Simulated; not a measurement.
# BiKCl6Cs2, r2SCAN: a self-consistent calculation at fixed positions

Program: an electronic-structure code (development build), plane waves with its own PAW datasets. The cell is a known structure type with other elements put in, at an estimated volume. It was generated, and needn't be a real material.

## Input

Lengths are in Å, energies in eV and positions fractional. Keys for the starting density, mixing and convergence are left out.

```yaml
crystal:
  lattice:
    - [0.0, 5.35525, 5.35525]
    - [5.35525, 0.0, 5.35525]
    - [5.35525, 5.35525, 0.0]
  atoms:
    - { symbol: Bi, position: [0.0, 0.0, 0.0] }
    - { symbol: K, position: [0.5, 0.5, 0.5] }
    - { symbol: Cl, position: [0.765, 0.235, 0.235] }
    - { symbol: Cl, position: [0.235, 0.765, 0.235] }
    - { symbol: Cl, position: [0.235, 0.765, 0.765] }
    - { symbol: Cl, position: [0.765, 0.235, 0.765] }
    - { symbol: Cl, position: [0.235, 0.235, 0.765] }
    - { symbol: Cl, position: [0.765, 0.765, 0.235] }
    - { symbol: Cs, position: [0.25, 0.25, 0.25] }
    - { symbol: Cs, position: [0.75, 0.75, 0.75] }
kpoints:
  mp_grid: { grid: [3, 3, 3], shift: [0.0, 0.0, 0.0] }
magnetization:
  spin_polarized: false
scf:
  occupations: { method: fermi_dirac }
  lower_state_search: "off"
hamiltonian:
  pseudopotentials: { kind: paw }
  xc: r2scan
basis:
  ecutwfc: 500
```

## Result

- Free energy: -31844.1062 eV per cell, -3184.4106 eV per atom (its zero depends on the PAW datasets)
- Energy extrapolated to zero smearing: -31844.1062 eV per cell
- Valence electrons: 84
- k-points at the start of the run: 4
- Spin: not polarised

Electrons near each atom are the smooth valence density's integral over a sphere (radii in Å: Bi 1.40, K 1.40, Cl 1.28, Cs 1.40). The spheres may overlap, only waves up to 11 Å⁻¹ are summed, and the values aren't ionic charges.

| Atom | Electrons |
|---|---|
| Bi 1 | 12.88 |
| K 2 | 7.95 |
| Cl 3 | 6.30 |
| Cl 4 | 6.30 |
| Cl 5 | 6.30 |
| Cl 6 | 6.30 |
| Cl 7 | 6.30 |
| Cl 8 | 6.30 |
| Cs 9 | 6.67 |
| Cs 10 | 6.67 |

Long-wave Fourier components of the smooth valence density, as its integral over the cell times exp(-iG·r), in electrons:

| h k l | d, Å | Re | Im |
|---|---|---|---|
| 0 0 1 | 6.184 | 8.24 | 0.00 |
| 0 1 0 | 6.184 | 8.24 | 0.00 |
| 1 0 0 | 6.184 | 8.24 | 0.00 |
| 1 1 1 | 6.184 | 8.24 | 0.00 |
| 0 1 1 | 5.355 | 18.4 | 0.00 |
| 1 0 1 | 5.355 | 18.4 | 0.00 |
| 1 1 0 | 5.355 | 18.4 | 0.00 |
| 0 1 -1 | 3.787 | 15.4 | 0.00 |
| 1 0 -1 | 3.787 | 15.4 | 0.00 |
| 1 1 2 | 3.787 | 15.4 | 0.00 |
| 1 -1 0 | 3.787 | 15.4 | 0.00 |
| 1 2 1 | 3.787 | 15.4 | 0.00 |
| 2 1 1 | 3.787 | 15.4 | 0.00 |
| 0 1 2 | 3.229 | 2.31 | 0.00 |

This state isn't known to be the ground state.
